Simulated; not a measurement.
# Cl6K2Pd, a composed functional: a self-consistent calculation at fixed positions

Program: an electronic-structure code (development build), plane waves with its own PAW datasets. The cell is a slab in vacuum. It was generated, and needn't be a real material.

## Input

Lengths are in Å, energies in eV and positions fractional. Keys for the starting density, mixing and convergence are left out.

```yaml
crystal:
  lattice:
    - [6.54872, 0.0, 0.0]
    - [-3.478284, 14.606015, 0.0]
    - [0.0, 0.0, 18.88358025]
  atoms:
    - { symbol: Cl, position: [0.526664, 0.697389, 0.46276705] }
    - { symbol: Cl, position: [0.085503, 0.201374, 0.45012651] }
    - { symbol: Cl, position: [0.746827, 0.030667, 0.48746188] }
    - { symbol: Cl, position: [0.213258, 0.524816, 0.51246491] }
    - { symbol: Cl, position: [0.20974, 0.028529, 0.51149725] }
    - { symbol: Cl, position: [0.039798, 0.699851, 0.4606564] }
    - { symbol: K, position: [0.576974, 0.185572, 0.46052229] }
    - { symbol: K, position: [0.695513, 0.505693, 0.52240363] }
    - { symbol: Pd, position: [0.323445, 0.687565, 0.54987349] }
kpoints:
  mp_grid: { grid: [3, 2, 1], shift: [0.0, 0.0, 0.0] }
magnetization:
  spin_polarized: false
scf:
  occupations: { method: fermi_dirac }
  lower_state_search: "off"
hamiltonian:
  pseudopotentials: { kind: paw }
  xc: { exchange: rpw86, correlation: lyp }
efield:
  axis: 3
  dipole_correction: true
basis:
  ecutwfc: 420
```

## Result

- Free energy: -16711.1985 eV per cell, -1856.7998 eV per atom (its zero depends on the PAW datasets)
- Energy extrapolated to zero smearing: -16711.0034 eV per cell
- Valence electrons: 78
- k-points at the start of the run: 4
- Spin: not polarised

Electrons near each atom are the smooth valence density's integral over a sphere (radii in Å: Cl 1.28, K 1.40, Pd 1.40). The spheres may overlap, only waves up to 11 Å⁻¹ are summed, and the values aren't ionic charges.

| Atom | Electrons |
|---|---|
| Cl 1 | 6.24 |
| Cl 2 | 6.01 |
| Cl 3 | 5.96 |
| Cl 4 | 6.13 |
| Cl 5 | 5.93 |
| Cl 6 | 6.05 |
| K 7 | 7.81 |
| K 8 | 7.76 |
| Pd 9 | 17.15 |

Long-wave Fourier components of the smooth valence density, as its integral over the cell times exp(-iG·r), in electrons:

| h k l | d, Å | Re | Im |
|---|---|---|---|
| 0 0 1 | 18.884 | -74.7 | -0.53 |
| 0 1 0 | 14.606 | -7.13 | 13.7 |
| 0 1 1 | 11.553 | 1.00 | -17.0 |
| 0 1 -1 | 11.553 | 12.6 | -8.82 |
| 0 0 2 | 9.442 | 65.5 | 0.80 |
| 0 1 2 | 7.929 | 4.81 | 18.5 |
| 0 1 -2 | 7.929 | -16.4 | 3.16 |
| 0 2 0 | 7.303 | -6.59 | -35.5 |
| 0 2 1 | 6.811 | 4.95 | 37.1 |
| 0 2 -1 | 6.811 | 5.94 | 30.6 |
| 1 -1 0 | 6.409 | -10.3 | 11.0 |
| 1 0 0 | 6.371 | -7.94 | -13.5 |
| 0 0 3 | 6.295 | -52.1 | -0.68 |
| 1 -1 1 | 6.069 | 7.53 | -12.8 |

This state isn't known to be the ground state.
